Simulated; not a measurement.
# F6FeNb, r2SCAN: a self-consistent calculation at fixed positions

Program: an electronic-structure code (development build), plane waves with its own PAW datasets. The cell matches entry 1000244 of the Crystallography Open Database, at 1.040 times its volume per atom.

## Input

Lengths are in Å, energies in eV and positions fractional. Keys for the starting density, mixing and convergence are left out.

```yaml
crystal:
  lattice:
    - [2.732161, 4.732237, 0.0]
    - [-2.732161, 4.732237, 0.0]
    - [0.0, -3.154824, 4.776525]
  atoms:
    - { symbol: F, position: [0.3557, 0.1713, 0.2649] }
    - { symbol: F, position: [0.7379, 0.3557, 0.2649] }
    - { symbol: F, position: [0.1713, 0.7379, 0.2649] }
    - { symbol: F, position: [0.6443, 0.8287, 0.7351] }
    - { symbol: F, position: [0.2621, 0.6443, 0.7351] }
    - { symbol: F, position: [0.8287, 0.2621, 0.7351] }
    - { symbol: Fe, position: [0.0, 0.0, 0.0] }
    - { symbol: Nb, position: [0.5, 0.5, 0.5] }
kpoints:
  mp_grid: { grid: [4, 4, 4], shift: [0.0, 0.0, 0.0] }
magnetization:
  spin_polarized: false
scf:
  occupations: { method: fermi_dirac, width: 0.0677 }
  lower_state_search: "off"
hamiltonian:
  pseudopotentials: { kind: paw }
  xc: r2scan
basis:
  ecutwfc: 500
```

## Result

- Free energy: -13911.2599 eV per cell, -1738.9075 eV per atom (its zero depends on the PAW datasets)
- Energy extrapolated to zero smearing: -13911.2014 eV per cell
- Valence electrons: 71
- k-points at the start of the run: 14
- Spin: not polarised

Electrons near each atom are the smooth valence density's integral over a sphere (radii in Å: F 0.96, Fe 1.40, Nb 1.40). The spheres may overlap, only waves up to 11 Å⁻¹ are summed, and the values aren't ionic charges.

| Atom | Electrons |
|---|---|
| F 1 | 6.76 |
| F 2 | 6.76 |
| F 3 | 6.76 |
| F 4 | 6.76 |
| F 5 | 6.76 |
| F 6 | 6.76 |
| Fe 7 | 15.15 |
| Nb 8 | 12.05 |

Long-wave Fourier components of the smooth valence density, as its integral over the cell times exp(-iG·r), in electrons:

| h k l | d, Å | Re | Im |
|---|---|---|---|
| 0 0 1 | 4.777 | 0.66 | 0.00 |
| 0 1 0 | 4.494 | 1.59 | 0.00 |
| 1 1 -1 | 4.494 | 1.59 | 0.00 |
| 1 0 0 | 4.494 | 1.59 | 0.00 |
| 0 1 -1 | 3.949 | 29.5 | 0.00 |
| 1 0 -1 | 3.949 | 29.5 | 0.00 |
| 1 1 0 | 3.949 | 29.5 | 0.00 |
| 0 1 1 | 2.856 | 10.4 | 0.00 |
| 1 0 1 | 2.856 | 10.4 | 0.00 |
| 1 1 -2 | 2.856 | 10.4 | 0.00 |
| 1 2 -1 | 2.732 | 3.75 | 0.00 |
| 1 -1 0 | 2.732 | 3.75 | 0.00 |
| 2 1 -1 | 2.732 | 3.75 | 0.00 |
| 0 1 -2 | 2.451 | 5.72 | 0.00 |

This state isn't known to be the ground state.
